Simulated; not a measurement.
# Cu3Pr, a composed functional: a self-consistent calculation at fixed positions

Program: an electronic-structure code (development build), plane waves with its own PAW datasets. The cell is a known structure type with other elements put in, at an estimated volume. It was generated, and needn't be a real material.

## Input

Lengths are in Å, energies in eV and positions fractional. Keys for the starting density, mixing and convergence are left out.

```yaml
crystal:
  lattice:
    - [4.07420206, 0.0, 0.0]
    - [0.0, 4.07420206, 0.0]
    - [0.0, 0.0, 4.0323255]
  atoms:
    - { symbol: Cu, position: [0.0, 0.5, 0.5] }
    - { symbol: Cu, position: [0.5, 0.0, 0.5] }
    - { symbol: Cu, position: [0.5, 0.5, 0.0] }
    - { symbol: Pr, position: [0.0, 0.0, 0.0] }
kpoints:
  mp_grid: { grid: [5, 5, 5], shift: [0.5, 0.5, 0.0] }
magnetization:
  spin_polarized: false
scf:
  occupations: { method: fermi_dirac }
  lower_state_search: standard
hamiltonian:
  pseudopotentials: { kind: paw }
  xc: { exchange: r2scan, correlation: pbe }
basis:
  ecutwfc: 500
```

## Result

- Free energy: -26836.8737 eV per cell, -6709.2184 eV per atom (its zero depends on the PAW datasets)
- Energy extrapolated to zero smearing: -26836.6987 eV per cell
- Valence electrons: 70
- k-points at the start of the run: 63 (the crystal's symmetry wasn't imposed)
- Spin: not polarised

Electrons near each atom are the smooth valence density's integral over a sphere (radii in Å: Cu 1.40, Pr 1.40). The spheres may overlap, only waves up to 11 Å⁻¹ are summed, and the values aren't ionic charges.

| Atom | Electrons |
|---|---|
| Cu 1 | 18.37 |
| Cu 2 | 18.37 |
| Cu 3 | 18.36 |
| Pr 4 | 10.38 |

Long-wave Fourier components of the smooth valence density, as its integral over the cell times exp(-iG·r), in electrons:

| h k l | d, Å | Re | Im |
|---|---|---|---|
| 0 1 0 | 4.074 | -8.43 | 0.00 |
| 1 0 0 | 4.074 | -8.43 | 0.00 |
| 0 0 1 | 4.032 | -8.45 | 0.00 |
| 1 1 0 | 2.881 | -9.06 | 0.00 |
| 1 -1 0 | 2.881 | -9.06 | 0.00 |
| 0 1 1 | 2.866 | -9.06 | 0.00 |
| 0 1 -1 | 2.866 | -9.06 | 0.00 |
| 1 0 1 | 2.866 | -9.06 | 0.00 |
| 1 0 -1 | 2.866 | -9.06 | 0.00 |
| 1 1 1 | 2.344 | 41.7 | 0.00 |
| 1 1 -1 | 2.344 | 41.7 | 0.00 |
| 1 -1 1 | 2.344 | 41.7 | 0.00 |
| 1 -1 -1 | 2.344 | 41.7 | 0.00 |
| 0 2 0 | 2.037 | 37.1 | 0.00 |

This state isn't known to be the ground state.
